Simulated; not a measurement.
# MnO2Ag2, a composed functional: a self-consistent calculation at fixed positions

Program: an electronic-structure code (development build), plane waves with its own PAW datasets. The cell is a known structure type with other elements put in, at an estimated volume. It was generated, and needn't be a real material.

## Input

Lengths are in Å, energies in eV and positions fractional. Keys for the starting density, mixing and convergence are left out.

```yaml
crystal:
  lattice:
    - [0.0, 2.91404, 0.0]
    - [2.523656, -1.45702, 0.0]
    - [-0.841212, 1.45702, -8.028182]
  atoms:
    - { symbol: Mn, position: [0.0, 0.0, 0.0], spin: 4.5 }
    - { symbol: O, position: [0.3894, 0.6521, 0.8733], spin: 0.0 }
    - { symbol: O, position: [0.6106, 0.3479, 0.1267], spin: 0.0 }
    - { symbol: Ag, position: [0.7911, 0.22333, 0.64113], spin: 0.0 }
    - { symbol: Ag, position: [0.2089, 0.77667, 0.35887], spin: 0.0 }
kpoints:
  mp_grid: { grid: [4, 4, 1], shift: [0, 0, 0] }
magnetization:
  spin_polarized: true
scf:
  occupations: { method: cold, width: 0.0992 }
hamiltonian:
  pseudopotentials: { kind: paw }
  xc: { preset: r2scan0, exx: 0.208 }
basis:
  ecutwfc: 500
```

## Result

The hybrid ran on the mesh above. Its free energy and density were then corrected to a 7×7×3 mesh, by adding the change that an r2SCAN run showed between the two meshes.

- Free energy: -20246.1292 eV per cell, -4049.2258 eV per atom (its zero depends on the PAW datasets)
- Valence electrons: 65
- k-points at the start of the run: 10
- Spin: collinear
- Total spin moment of the cell: about 3.7 μB

Electrons near each atom are the smooth valence density's integral over a sphere (radii in Å: Mn 1.40, O 0.95, Ag 1.40). The spheres may overlap, only waves up to 11 Å⁻¹ are summed, and the values aren't ionic charges. The spin moments are the program's own, from other spheres that don't overlap.

| Atom | Electrons | Spin moment, μB |
|---|---|---|
| Mn 1 | 15.33 | 3.40 |
| O 2 | 5.81 | 0.05 |
| O 3 | 5.81 | 0.05 |
| Ag 4 | 18.09 | 0.02 |
| Ag 5 | 18.09 | 0.02 |

Long-wave Fourier components of the smooth valence density, as its integral over the cell times exp(-iG·r), in electrons:

| h k l | d, Å | Re | Im |
|---|---|---|---|
| 0 0 1 | 8.028 | -0.44 | 0.00 |
| 0 0 2 | 4.014 | 5.72 | 0.00 |
| 0 0 3 | 2.676 | 23.9 | 0.00 |
| 0 1 0 | 2.510 | 8.19 | 0.00 |
| 1 0 0 | 2.510 | 8.62 | 0.00 |
| 1 -1 1 | 2.510 | 8.62 | 0.00 |
| 0 1 -1 | 2.470 | -8.36 | 0.00 |
| 1 0 1 | 2.470 | -11.2 | 0.00 |
| 1 -1 0 | 2.470 | -11.2 | 0.00 |
| 0 1 1 | 2.328 | 14.7 | 0.00 |
| 1 0 -1 | 2.328 | 13.2 | 0.00 |
| 1 -1 2 | 2.328 | 13.2 | 0.00 |
| 0 1 -2 | 2.235 | 32.1 | 0.00 |
| 1 0 2 | 2.235 | 30.3 | 0.00 |

This state isn't known to be the ground state.
